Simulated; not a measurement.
# Mo6NaSe8, r2SCAN: a self-consistent calculation at fixed positions

Program: an electronic-structure code (development build), plane waves with its own PAW datasets. The cell is strained, with displaced atoms. It was generated, and needn't be a real material.

## Input

Lengths are in Å, energies in eV and positions fractional. Keys for the starting density, mixing and convergence are left out.

```yaml
crystal:
  lattice:
    - [4.957367, 2.849467, 4.013436]
    - [-4.961731, 2.834503, 4.029373]
    - [-0.015142, -5.706629, 4.037437]
  atoms:
    - { symbol: Mo, position: [0.437705, 0.544321, 0.23059] }
    - { symbol: Mo, position: [0.221086, 0.410719, 0.586049] }
    - { symbol: Mo, position: [0.566527, 0.227962, 0.410331] }
    - { symbol: Mo, position: [0.558458, 0.416739, 0.741365] }
    - { symbol: Mo, position: [0.755274, 0.60889, 0.471252] }
    - { symbol: Mo, position: [0.455414, 0.773763, 0.601873] }
    - { symbol: Na, position: [0.00166, 0.008997, 0.968664] }
    - { symbol: Se, position: [0.784148, 0.363718, 0.084742] }
    - { symbol: Se, position: [0.129579, 0.741331, 0.35794] }
    - { symbol: Se, position: [0.351044, 0.108224, 0.73442] }
    - { symbol: Se, position: [0.23973, 0.610136, 0.849886] }
    - { symbol: Se, position: [0.86326, 0.264349, 0.58974] }
    - { symbol: Se, position: [0.646016, 0.882294, 0.246526] }
    - { symbol: Se, position: [0.245892, 0.221838, 0.189542] }
    - { symbol: Se, position: [0.747635, 0.754344, 0.749659] }
kpoints:
  mp_grid: { grid: [3, 3, 3], shift: [0.0, 0.0, 0.0] }
magnetization:
  spin_polarized: false
scf:
  occupations: { method: fermi_dirac }
  lower_state_search: "off"
hamiltonian:
  pseudopotentials: { kind: paw }
  xc: r2scan
basis:
  ecutwfc: 500
```

## Result

- Free energy: -75124.7829 eV per cell, -5008.3189 eV per atom (its zero depends on the PAW datasets)
- Energy extrapolated to zero smearing: -75124.6697 eV per cell
- Valence electrons: 221
- k-points at the start of the run: 14
- Spin: not polarised

Electrons near each atom are the smooth valence density's integral over a sphere (radii in Å: Mo 1.40, Na 1.40, Se 1.40). The spheres may overlap, only waves up to 11 Å⁻¹ are summed, and the values aren't ionic charges.

| Atom | Electrons |
|---|---|
| Mo 1 | 12.39 |
| Mo 2 | 12.69 |
| Mo 3 | 12.57 |
| Mo 4 | 12.76 |
| Mo 5 | 12.93 |
| Mo 6 | 12.81 |
| Na 7 | 8.22 |
| Se 8 | 14.91 |
| Se 9 | 14.99 |
| Se 10 | 15.19 |
| Se 11 | 15.29 |
| Se 12 | 15.26 |
| Se 13 | 15.08 |
| Se 14 | 14.99 |
| Se 15 | 15.61 |

Long-wave Fourier components of the smooth valence density, as its integral over the cell times exp(-iG·r), in electrons:

| h k l | d, Å | Re | Im |
|---|---|---|---|
| 0 1 0 | 6.992 | -28.6 | -2.87 |
| 0 0 1 | 6.990 | -30.2 | 8.28 |
| 1 0 0 | 6.986 | -28.9 | 1.39 |
| 1 -1 0 | 4.960 | 9.78 | 1.69 |
| 0 1 1 | 4.952 | 6.01 | -12.1 |
| 1 0 -1 | 4.948 | 8.73 | -4.06 |
| 0 1 -1 | 4.935 | 10.7 | 0.09 |
| 1 0 1 | 4.935 | 15.8 | -8.75 |
| 1 1 0 | 4.924 | 0.76 | -1.56 |
| 1 -1 -1 | 4.053 | 11.0 | -1.14 |
| 1 -1 1 | 4.037 | 10.5 | 3.40 |
| 1 1 1 | 4.027 | 17.3 | -3.11 |
| 1 1 -1 | 4.025 | 3.52 | 1.34 |
| 0 2 0 | 3.496 | -34.9 | -0.63 |

This state isn't known to be the ground state.
